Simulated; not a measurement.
# Zn2AgBi2, PBEsol: a self-consistent calculation at fixed positions

Program: an electronic-structure code (development build), plane waves with its own PAW datasets. The cell is a known structure type with other elements put in, then strained and with its atoms displaced. It was generated, and needn't be a real material.

## Input

Lengths are in Å, energies in eV and positions fractional. Keys for the starting density, mixing and convergence are left out.

```yaml
crystal:
  lattice:
    - [2.321989, 3.773835, 0.066166]
    - [-2.238778, 3.725792, 0.042347]
    - [0.040841, 0.107425, 7.60889]
  atoms:
    - { symbol: Zn, position: [0.290194, 0.325856, 0.595267] }
    - { symbol: Zn, position: [0.697757, 0.595445, 0.362689] }
    - { symbol: Ag, position: [0.043172, 0.961829, 0.006105] }
    - { symbol: Bi, position: [0.355092, 0.318838, 0.290509] }
    - { symbol: Bi, position: [0.699206, 0.688878, 0.759373] }
kpoints:
  mp_grid: { grid: [5, 5, 3], shift: [0.5, 0.5, 0.0] }
magnetization:
  spin_polarized: false
scf:
  occupations: { method: fermi_dirac }
  lower_state_search: "off"
hamiltonian:
  pseudopotentials: { kind: paw }
  xc: pbesol
basis:
  ecutwfc: 420
```

## Result

- Free energy: -38565.4994 eV per cell, -7713.0999 eV per atom (its zero depends on the PAW datasets)
- Energy extrapolated to zero smearing: -38565.4644 eV per cell
- Valence electrons: 73
- k-points at the start of the run: 38
- Spin: not polarised

Electrons near each atom are the smooth valence density's integral over a sphere (radii in Å: Zn 1.40, Ag 1.40, Bi 1.40). The spheres may overlap, only waves up to 11 Å⁻¹ are summed, and the values aren't ionic charges.

| Atom | Electrons |
|---|---|
| Zn 1 | 11.43 |
| Zn 2 | 11.34 |
| Ag 3 | 17.85 |
| Bi 4 | 13.13 |
| Bi 5 | 12.85 |

Long-wave Fourier components of the smooth valence density, as its integral over the cell times exp(-iG·r), in electrons:

| h k l | d, Å | Re | Im |
|---|---|---|---|
| 0 0 1 | 7.606 | -1.40 | -2.45 |
| 1 0 0 | 3.933 | -0.57 | -2.60 |
| 0 1 0 | 3.859 | -5.81 | 0.58 |
| 0 0 2 | 3.803 | -1.76 | 5.37 |
| 1 1 0 | 3.748 | -6.91 | -0.85 |
| 1 0 1 | 3.528 | 14.1 | 3.35 |
| 1 0 -1 | 3.461 | 22.6 | -2.73 |
| 0 1 1 | 3.450 | 14.6 | 12.3 |
| 0 1 -1 | 3.433 | 30.1 | 6.03 |
| 1 1 1 | 3.401 | 24.9 | -7.35 |
| 1 1 -1 | 3.325 | 17.8 | 3.16 |
| 1 0 2 | 2.767 | 4.17 | -13.0 |
| 0 1 2 | 2.717 | 7.77 | -7.09 |
| 1 1 2 | 2.708 | 27.7 | 2.21 |

This state isn't known to be the ground state.
